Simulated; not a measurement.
# Sc3IrC4, BLYP: a self-consistent calculation at fixed positions

Program: an electronic-structure code (development build), plane waves with its own PAW datasets. The cell is a known structure type with other elements put in, at an estimated volume. It was generated, and needn't be a real material.

## Input

Lengths are in Å, energies in eV and positions fractional. Keys for the starting density, mixing and convergence are left out.

```yaml
crystal:
  lattice:
    - [0.0, 4.50465, 0.0]
    - [3.322395, 0.0, 0.0]
    - [1.661197, 2.252325, -6.213811]
  atoms:
    - { symbol: Sc, position: [0.5, 0.0, 0.0] }
    - { symbol: Sc, position: [0.19002, 0.19002, 0.61996] }
    - { symbol: Sc, position: [0.80998, 0.80998, 0.38004] }
    - { symbol: Ir, position: [0.0, 0.5, 0.0] }
    - { symbol: C, position: [0.5298, 0.3708, 0.2584] }
    - { symbol: C, position: [0.2118, 0.3708, 0.2584] }
    - { symbol: C, position: [0.4702, 0.6292, 0.7416] }
    - { symbol: C, position: [0.7882, 0.6292, 0.7416] }
kpoints:
  mp_grid: { grid: [4, 6, 3], shift: [0.5, 0.0, 0.5] }
magnetization:
  spin_polarized: false
scf:
  occupations: { method: gaussian, width: 0.0506 }
  lower_state_search: "off"
hamiltonian:
  pseudopotentials: { kind: paw }
  xc: blyp
basis:
  ecutwfc: 420
```

## Result

- Free energy: -19397.1729 eV per cell, -2424.6466 eV per atom (its zero depends on the PAW datasets)
- Energy extrapolated to zero smearing: -19397.1685 eV per cell
- Valence electrons: 66
- k-points at the start of the run: 36
- Spin: not polarised

Electrons near each atom are the smooth valence density's integral over a sphere (radii in Å: Sc 1.40, Ir 1.40, C 1.06). The spheres may overlap, only waves up to 11 Å⁻¹ are summed, and the values aren't ionic charges.

| Atom | Electrons |
|---|---|
| Sc 1 | 9.99 |
| Sc 2 | 9.87 |
| Sc 3 | 9.87 |
| Ir 4 | 16.27 |
| C 5 | 4.17 |
| C 6 | 4.17 |
| C 7 | 4.17 |
| C 8 | 4.17 |

Long-wave Fourier components of the smooth valence density, as its integral over the cell times exp(-iG·r), in electrons:

| h k l | d, Å | Re | Im |
|---|---|---|---|
| 0 0 1 | 6.214 | 9.80 | 0.00 |
| 1 0 0 | 4.235 | 6.22 | 0.00 |
| 1 0 1 | 4.235 | 6.22 | 0.00 |
| 0 1 0 | 3.210 | -5.83 | 0.00 |
| 0 1 1 | 3.210 | -5.83 | 0.00 |
| 0 0 2 | 3.107 | 7.93 | 0.00 |
| 1 0 2 | 3.049 | -4.02 | 0.00 |
| 1 0 -1 | 3.049 | -4.02 | 0.00 |
| 1 1 1 | 2.674 | 1.57 | 0.00 |
| 1 -1 0 | 2.674 | 1.57 | 0.00 |
| 0 1 2 | 2.592 | -6.64 | 0.00 |
| 0 1 -1 | 2.592 | -6.64 | 0.00 |
| 1 1 0 | 2.456 | -21.1 | 0.00 |
| 1 1 2 | 2.456 | -21.1 | 0.00 |

This state isn't known to be the ground state.
